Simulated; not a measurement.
# GeAg2S4Ba, PBE: a self-consistent calculation at fixed positions

Program: an electronic-structure code (development build), plane waves with its own PAW datasets. The cell matches entry 7209358 of the Crystallography Open Database, at 0.976 times its volume per atom.

## Input

Lengths are in Å, energies in eV and positions fractional. Keys for the starting density, mixing and convergence are left out.

```yaml
crystal:
  lattice:
    - [-3.385885, 3.385885, 3.975489]
    - [3.385885, -3.385885, 3.975489]
    - [3.385885, 3.385885, -3.975489]
  atoms:
    - { symbol: Ge, position: [0.5, 0.5, 0.0] }
    - { symbol: Ag, position: [0.75, 0.25, 0.5] }
    - { symbol: Ag, position: [0.25, 0.75, 0.5] }
    - { symbol: S, position: [0.5323, 0.5323, 0.3766] }
    - { symbol: S, position: [0.4677, 0.8443, 0.0] }
    - { symbol: S, position: [0.1557, 0.1557, 0.6234] }
    - { symbol: S, position: [0.8443, 0.4677, 0.0] }
    - { symbol: Ba, position: [0.0, 0.0, 0.0] }
kpoints:
  mp_grid: { grid: [4, 4, 4], shift: [0.0, 0.0, 0.0] }
magnetization:
  spin_polarized: false
scf:
  occupations: { method: gaussian, width: 0.0733 }
  lower_state_search: "off"
hamiltonian:
  pseudopotentials: { kind: paw }
  xc: pbe
basis:
  ecutwfc: 420
```

## Result

- Free energy: -29040.0169 eV per cell, -3630.0021 eV per atom (its zero depends on the PAW datasets)
- Energy extrapolated to zero smearing: -29040.0169 eV per cell
- Valence electrons: 86
- k-points at the start of the run: 13
- Spin: not polarised

Electrons near each atom are the smooth valence density's integral over a sphere (radii in Å: Ge 1.40, Ag 1.40, S 1.32, Ba 1.40). The spheres may overlap, only waves up to 11 Å⁻¹ are summed, and the values aren't ionic charges.

| Atom | Electrons |
|---|---|
| Ge 1 | 13.52 |
| Ag 2 | 18.03 |
| Ag 3 | 18.03 |
| S 4 | 5.44 |
| S 5 | 5.44 |
| S 6 | 5.44 |
| S 7 | 5.44 |
| Ba 8 | 7.35 |

Long-wave Fourier components of the smooth valence density, as its integral over the cell times exp(-iG·r), in electrons:

| h k l | d, Å | Re | Im |
|---|---|---|---|
| 1 0 -1 | 5.155 | -9.24 | 0.00 |
| 0 1 0 | 5.155 | -9.24 | 0.00 |
| 0 1 -1 | 5.155 | -9.24 | 0.00 |
| 1 0 0 | 5.155 | -9.24 | 0.00 |
| 0 0 1 | 4.788 | -11.6 | 0.00 |
| 1 -1 0 | 4.788 | -11.6 | 0.00 |
| 1 1 -1 | 3.975 | -19.4 | 0.00 |
| 1 -1 -1 | 3.386 | 32.6 | 0.00 |
| 1 -1 1 | 3.386 | 32.6 | 0.00 |
| 0 2 -1 | 3.059 | 38.2 | 8.69 |
| 1 1 0 | 3.059 | 38.2 | -8.69 |
| 1 1 -2 | 3.059 | 38.2 | -8.69 |
| 2 0 -1 | 3.059 | 38.2 | 8.69 |
| 0 1 1 | 2.830 | -4.77 | 5.23 |

This state isn't known to be the ground state.
